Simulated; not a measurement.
# Dy2Mg6, PBE: a self-consistent calculation at fixed positions

Program: an electronic-structure code (development build), plane waves with its own PAW datasets. The cell is strained, with displaced atoms. It was generated, and needn't be a real material.

## Input

Lengths are in Å, energies in eV and positions fractional. Keys for the starting density, mixing and convergence are left out.

```yaml
crystal:
  lattice:
    - [-4.172746, 7.483583, 3.818359]
    - [3.858427, -0.104775, 3.71359]
    - [3.745032, 3.523624, 0.00862]
  atoms:
    - { symbol: Dy, position: [0.002289, 0.988297, 0.013553] }
    - { symbol: Dy, position: [0.491497, 0.500319, 0.99377] }
    - { symbol: Mg, position: [0.128878, 0.371655, 0.24274] }
    - { symbol: Mg, position: [0.629568, 0.876127, 0.236505] }
    - { symbol: Mg, position: [0.384245, 0.133252, 0.755247] }
    - { symbol: Mg, position: [0.875783, 0.619098, 0.752374] }
    - { symbol: Mg, position: [0.242344, 0.740859, 0.514519] }
    - { symbol: Mg, position: [0.746808, 0.242172, 0.52045] }
kpoints:
  mp_grid: { grid: [2, 4, 4], shift: [0.5, 0.5, 0.0] }
magnetization:
  spin_polarized: false
scf:
  occupations: { method: fermi_dirac }
  lower_state_search: "off"
hamiltonian:
  pseudopotentials: { kind: paw }
  xc: pbe
basis:
  ecutwfc: 420
```

## Result

- Free energy: -32747.0201 eV per cell, -4093.3775 eV per atom (its zero depends on the PAW datasets)
- Energy extrapolated to zero smearing: -32746.1732 eV per cell
- Valence electrons: 100
- k-points at the start of the run: 16
- Spin: not polarised

Electrons near each atom are the smooth valence density's integral over a sphere (radii in Å: Dy 1.40, Mg 1.40). The spheres may overlap, only waves up to 11 Å⁻¹ are summed, and the values aren't ionic charges.

| Atom | Electrons |
|---|---|
| Dy 1 | 17.88 |
| Dy 2 | 17.88 |
| Mg 3 | 8.90 |
| Mg 4 | 8.88 |
| Mg 5 | 8.89 |
| Mg 6 | 8.88 |
| Mg 7 | 8.82 |
| Mg 8 | 8.82 |

Long-wave Fourier components of the smooth valence density, as its integral over the cell times exp(-iG·r), in electrons:

| h k l | d, Å | Re | Im |
|---|---|---|---|
| 1 0 0 | 8.957 | -0.02 | -0.87 |
| 0 1 1 | 4.531 | 1.06 | -1.39 |
| 0 1 0 | 4.506 | -0.47 | 0.51 |
| 2 0 0 | 4.478 | 15.1 | 0.07 |
| 1 -1 0 | 4.396 | 14.9 | -0.19 |
| 1 0 1 | 4.341 | -1.20 | -3.16 |
| 1 1 1 | 4.239 | 12.6 | 1.43 |
| 0 0 1 | 4.222 | 15.9 | 1.12 |
| 1 -1 -1 | 3.873 | 13.8 | 3.19 |
| 1 1 0 | 3.735 | 13.3 | 3.87 |
| 2 0 1 | 3.652 | 13.0 | 0.96 |
| 2 -1 0 | 3.554 | -0.16 | -3.00 |
| 1 0 -1 | 3.450 | 0.01 | 1.22 |
| 2 1 1 | 3.380 | 0.61 | -1.53 |

This state isn't known to be the ground state.
